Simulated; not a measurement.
# DyRu3B2, r2SCAN: a self-consistent calculation at fixed positions

Program: an electronic-structure code (development build), plane waves with its own PAW datasets. The cell is strained, with displaced atoms. It was generated, and needn't be a real material.

## Input

Lengths are in Å, energies in eV and positions fractional. Keys for the starting density, mixing and convergence are left out.

```yaml
crystal:
  lattice:
    - [5.538203, -0.177121, 0.034892]
    - [-2.922493, 5.081231, 0.022883]
    - [0.019154, 0.025563, 3.126653]
  atoms:
    - { symbol: Dy, position: [0.018833, 0.02167, 0.06474] }
    - { symbol: Ru, position: [0.490387, 0.018137, 0.487862] }
    - { symbol: Ru, position: [0.507174, 0.482031, 0.481296] }
    - { symbol: Ru, position: [0.005525, 0.533898, 0.465054] }
    - { symbol: B, position: [0.329338, 0.665152, 0.037331] }
    - { symbol: B, position: [0.652258, 0.331643, 0.996656] }
kpoints:
  mp_grid: { grid: [4, 4, 6], shift: [0.5, 0.0, 0.0] }
magnetization:
  spin_polarized: false
scf:
  occupations: { method: fermi_dirac }
  lower_state_search: standard
hamiltonian:
  pseudopotentials: { kind: paw }
  xc: r2scan
basis:
  ecutwfc: 500
```

## Result

- Free energy: -28600.4463 eV per cell, -4766.7410 eV per atom (its zero depends on the PAW datasets)
- Energy extrapolated to zero smearing: -28600.2758 eV per cell
- Valence electrons: 74
- k-points at the start of the run: 48
- Spin: not polarised

Electrons near each atom are the smooth valence density's integral over a sphere (radii in Å: Dy 1.40, Ru 1.40, B 1.15). The spheres may overlap, only waves up to 11 Å⁻¹ are summed, and the values aren't ionic charges.

| Atom | Electrons |
|---|---|
| Dy 1 | 17.86 |
| Ru 2 | 15.32 |
| Ru 3 | 15.39 |
| Ru 4 | 15.41 |
| B 5 | 2.88 |
| B 6 | 3.09 |

Long-wave Fourier components of the smooth valence density, as the integral over the cell of the density times exp(-iG·r), in electrons:

| h k l | d, Å | Re | Im |
|---|---|---|---|
| 0 1 0 | 4.985 | 1.13 | -2.48 |
| 1 -1 0 | 4.970 | 1.34 | -6.54 |
| 1 0 0 | 4.712 | 0.80 | -2.70 |
| 0 0 1 | 3.126 | -14.9 | -9.67 |
| 1 -2 0 | 2.931 | 5.26 | 5.43 |
| 1 1 0 | 2.772 | 5.00 | 0.50 |
| 2 -1 0 | 2.765 | 5.04 | 1.70 |
| 0 1 1 | 2.669 | 17.4 | -3.50 |
| 1 -1 1 | 2.650 | 17.4 | 1.50 |
| 1 -1 -1 | 2.642 | 17.9 | 7.29 |
| 0 1 -1 | 2.628 | 17.4 | 0.88 |
| 1 0 1 | 2.628 | 16.9 | -5.40 |
| 1 0 -1 | 2.582 | 18.3 | 3.69 |
| 0 2 0 | 2.492 | 32.1 | -6.20 |

This state isn't known to be the ground state. Spin polarisation was switched off, and a magnetic state may lie much lower.
